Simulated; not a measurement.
# Sb2I6, r2SCANh: a self-consistent calculation at fixed positions

Program: an electronic-structure code (development build), plane waves with its own PAW datasets. The cell is a known structure type with other elements put in, at an estimated volume. It was generated, and needn't be a real material.

## Input

Lengths are in Å, energies in eV and positions fractional. Keys for the starting density, mixing and convergence are left out.

```yaml
crystal:
  lattice:
    - [3.220174, -2.544804, -6.142694]
    - [-0.000236, 4.104336, -6.142694]
    - [5.254002, 6.649139, 0.0]
  atoms:
    - { symbol: Sb, position: [0.1985, 0.603, 0.5955] }
    - { symbol: Sb, position: [0.8015, 0.397, 0.4045] }
    - { symbol: I, position: [0.4307, 0.8204, 0.2466] }
    - { symbol: I, position: [0.7489, 0.1841, 0.2466] }
    - { symbol: I, position: [0.067, 0.5023, 0.2466] }
    - { symbol: I, position: [0.5693, 0.1796, 0.7534] }
    - { symbol: I, position: [0.2511, 0.8159, 0.7534] }
    - { symbol: I, position: [0.933, 0.4977, 0.7534] }
kpoints:
  mp_grid: { grid: [2, 2, 2], shift: [0, 0, 0] }
magnetization:
  spin_polarized: false
scf:
  occupations: { method: fermi_dirac, width: 0.0768 }
hamiltonian:
  pseudopotentials: { kind: paw }
  xc: r2scanh
basis:
  ecutwfc: 500
```

## Result

The hybrid ran on the mesh above. Its free energy and density were then corrected to a 3×3×3 mesh, by adding the change that an r2SCAN run showed between the two meshes.

- Free energy: -58168.6019 eV per cell, -7271.0752 eV per atom (its zero depends on the PAW datasets)
- Valence electrons: 132
- k-points at the start of the run: 8
- Spin: not polarised

Electrons near each atom are the smooth valence density's integral over a sphere (radii in Å: Sb 1.40, I 1.40). The spheres may overlap, only waves up to 11 Å⁻¹ are summed, and the values aren't ionic charges.

| Atom | Electrons |
|---|---|
| Sb 1 | 13.10 |
| Sb 2 | 13.10 |
| I 3 | 15.14 |
| I 4 | 15.14 |
| I 5 | 15.14 |
| I 6 | 15.14 |
| I 7 | 15.14 |
| I 8 | 15.14 |

Long-wave Fourier components of the smooth valence density, as its integral over the cell times exp(-iG·r), in electrons:

| h k l | d, Å | Re | Im |
|---|---|---|---|
| 0 0 1 | 7.323 | -20.0 | 0.00 |
| 1 0 0 | 6.143 | 8.05 | 0.00 |
| 0 1 1 | 6.143 | 8.05 | 0.00 |
| 1 1 0 | 6.143 | 8.05 | 0.00 |
| 0 1 0 | 5.529 | -24.4 | 0.00 |
| 1 0 -1 | 5.529 | -24.4 | 0.00 |
| 1 1 1 | 5.528 | -24.4 | 0.00 |
| 1 0 1 | 4.167 | 10.2 | 0.00 |
| 0 1 2 | 4.167 | 10.2 | 0.00 |
| 1 1 -1 | 4.167 | 10.2 | 0.00 |
| 1 -1 -1 | 3.694 | -14.7 | 0.00 |
| 1 2 1 | 3.694 | -14.7 | 0.00 |
| 2 1 0 | 3.694 | -14.7 | 0.00 |
| 0 0 2 | 3.661 | -62.8 | 0.00 |

This state isn't known to be the ground state.
